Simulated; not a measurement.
# ReYO6Ba2, a composed functional: a self-consistent calculation at fixed positions

Program: an electronic-structure code (development build), plane waves with its own PAW datasets. The cell is a known structure type with other elements put in, then strained and with its atoms displaced. It was generated, and needn't be a real material.

## Input

Lengths are in Å, energies in eV and positions fractional. Keys for the starting density, mixing and convergence are left out.

```yaml
crystal:
  lattice:
    - [0.05085, 4.39542, 4.544737]
    - [4.171622, 0.191514, 4.404072]
    - [4.180624, 4.263757, 0.182513]
  atoms:
    - { symbol: Re, position: [0.997049, 0.992362, 0.002524] }
    - { symbol: "Y", position: [0.508637, 0.496766, 0.503093] }
    - { symbol: O, position: [0.757872, 0.24638, 0.24562] }
    - { symbol: O, position: [0.261912, 0.743834, 0.248255] }
    - { symbol: O, position: [0.259905, 0.738308, 0.749198] }
    - { symbol: O, position: [0.733917, 0.262871, 0.758066] }
    - { symbol: O, position: [0.260454, 0.241576, 0.738388] }
    - { symbol: O, position: [0.750096, 0.747342, 0.255235] }
    - { symbol: Ba, position: [0.251591, 0.23482, 0.259587] }
    - { symbol: Ba, position: [0.751206, 0.748226, 0.750341] }
kpoints:
  mp_grid: { grid: [2, 2, 2], shift: [0, 0, 0] }
magnetization:
  spin_polarized: false
scf:
  occupations: { method: fermi_dirac }
hamiltonian:
  pseudopotentials: { kind: paw }
  xc:
    exchange: pbe
    correlation: pbe
    exx: [{ coeff: 0.342, omega: 0.649 }, { coeff: 0.081 }]
basis:
  ecutwfc: 420
```

## Result

The hybrid ran on the mesh above. Its free energy and density were then corrected to a 4×4×4 mesh, by adding the change that a PBE run showed between the two meshes.

- Free energy: -30041.7276 eV per cell, -3004.1728 eV per atom (its zero depends on the PAW datasets)
- Valence electrons: 82
- k-points at the start of the run: 8
- Spin: not polarised

Electrons near each atom are the smooth valence density's integral over a sphere (radii in Å: Re 1.40, Y 1.40, O 0.95, Ba 1.40). The spheres may overlap, only waves up to 11 Å⁻¹ are summed, and the values aren't ionic charges.

| Atom | Electrons |
|---|---|
| Re 1 | 13.29 |
| Y 2 | 9.62 |
| O 3 | 5.70 |
| O 4 | 5.67 |
| O 5 | 5.72 |
| O 6 | 5.71 |
| O 7 | 5.64 |
| O 8 | 5.67 |
| Ba 9 | 7.33 |
| Ba 10 | 7.33 |

Long-wave Fourier components of the smooth valence density, as its integral over the cell times exp(-iG·r), in electrons:

| h k l | d, Å | Re | Im |
|---|---|---|---|
| 1 1 1 | 5.069 | 3.73 | 0.98 |
| 1 0 0 | 4.987 | 2.06 | 0.60 |
| 0 0 1 | 4.796 | 2.93 | -0.01 |
| 0 1 0 | 4.780 | 3.20 | 0.40 |
| 1 1 0 | 4.374 | 17.4 | -0.24 |
| 1 0 1 | 4.225 | 17.3 | -0.55 |
| 0 1 1 | 4.150 | 17.3 | -0.43 |
| 2 1 1 | 3.159 | 12.0 | -0.19 |
| 1 2 1 | 3.024 | 11.2 | -0.41 |
| 1 0 -1 | 2.997 | 11.0 | 1.68 |
| 1 1 2 | 2.981 | 10.8 | 0.35 |
| 1 -1 0 | 2.941 | 10.7 | -1.01 |
| 0 1 -1 | 2.931 | 10.4 | 1.41 |
| 2 2 1 | 2.683 | 2.00 | 1.27 |

This state isn't known to be the ground state.
